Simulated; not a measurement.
# F4V2C4, PBE +U: a self-consistent calculation at fixed positions

Program: an electronic-structure code (development build), plane waves with its own PAW datasets. The cell is a known structure type with other elements put in, at an estimated volume. It was generated, and needn't be a real material.

## Input

Lengths are in Å, energies in eV and positions fractional. Keys for the starting density, mixing and convergence are left out.

```yaml
crystal:
  lattice:
    - [2.78153339, 0.0, 0.0]
    - [1.39076719, -4.52413483, 0.0]
    - [0.0, 0.0, -6.82128743]
  atoms:
    - { symbol: F, position: [0.142, 0.716, 0.931] }
    - { symbol: F, position: [0.858, 0.284, 0.431] }
    - { symbol: F, position: [0.858, 0.284, 0.069] }
    - { symbol: F, position: [0.142, 0.716, 0.569] }
    - { symbol: V, position: [0.406, 0.188, 0.75] }
    - { symbol: V, position: [0.594, 0.812, 0.25] }
    - { symbol: C, position: [0.755, 0.49, 0.75] }
    - { symbol: C, position: [0.245, 0.51, 0.25] }
    - { symbol: C, position: [0.5, 0.0, 0.0] }
    - { symbol: C, position: [0.5, 0.0, 0.5] }
kpoints:
  mp_grid: { grid: [7, 4, 3], shift: [0.5, 0.0, 0.0] }
magnetization:
  spin_polarized: true
  magnetic_field: 4.24
scf:
  occupations: { method: fermi_dirac }
hamiltonian:
  pseudopotentials: { kind: paw }
  xc: pbe
  hubbard:
    projectors: all-electron-ortho-atomic
    sites: [{ species: V, l: d, u_eff: 4.33 }]
basis:
  ecutwfc: 420
```

## Result

- Free energy: -10029.5803 eV per cell, -1002.9580 eV per atom (its zero depends on the PAW datasets)
- Energy extrapolated to zero smearing: -10029.5336 eV per cell
- Valence electrons: 70
- k-points at the start of the run: 30
- Spin: collinear
- Total spin moment of the cell: about 1.3 μB

Electrons near each atom are the smooth valence density's integral over a sphere (radii in Å: F 0.96, V 1.40, C 1.06). The spheres may overlap, only waves up to 11 Å⁻¹ are summed, and the values aren't ionic charges. The spin moments are the program's own, from other spheres that don't overlap.

| Atom | Electrons | Spin moment, μB |
|---|---|---|
| F 1 | 6.63 | 0.02 |
| F 2 | 6.63 | 0.02 |
| F 3 | 6.63 | 0.02 |
| F 4 | 6.63 | 0.02 |
| V 5 | 13.27 | 0.93 |
| V 6 | 13.27 | 0.93 |
| C 7 | 3.53 | -0.51 |
| C 8 | 3.53 | -0.51 |
| C 9 | 3.67 | -0.04 |
| C 10 | 3.67 | -0.04 |

Long-wave Fourier components of the smooth valence density, as its integral over the cell times exp(-iG·r), in electrons:

| h k l | d, Å | Re | Im |
|---|---|---|---|
| 0 1 0 | 4.524 | 2.55 | 0.00 |
| 0 1 1 | 3.770 | 8.55 | 0.00 |
| 0 1 -1 | 3.770 | -8.55 | 0.00 |
| 0 0 2 | 3.411 | -3.65 | 0.00 |
| 0 1 2 | 2.723 | -0.51 | 0.00 |
| 0 1 -2 | 2.723 | -0.51 | 0.00 |
| 1 0 0 | 2.659 | -3.92 | 0.00 |
| 1 1 0 | 2.659 | -3.93 | 0.00 |
| 1 0 1 | 2.477 | 10.9 | 0.00 |
| 1 0 -1 | 2.477 | -10.9 | 0.00 |
| 1 1 1 | 2.477 | -10.8 | 0.00 |
| 1 1 -1 | 2.477 | 10.8 | 0.00 |
| 0 2 0 | 2.262 | -19.7 | 0.00 |
| 0 2 1 | 2.147 | 11.3 | 0.00 |

This state isn't known to be the ground state.
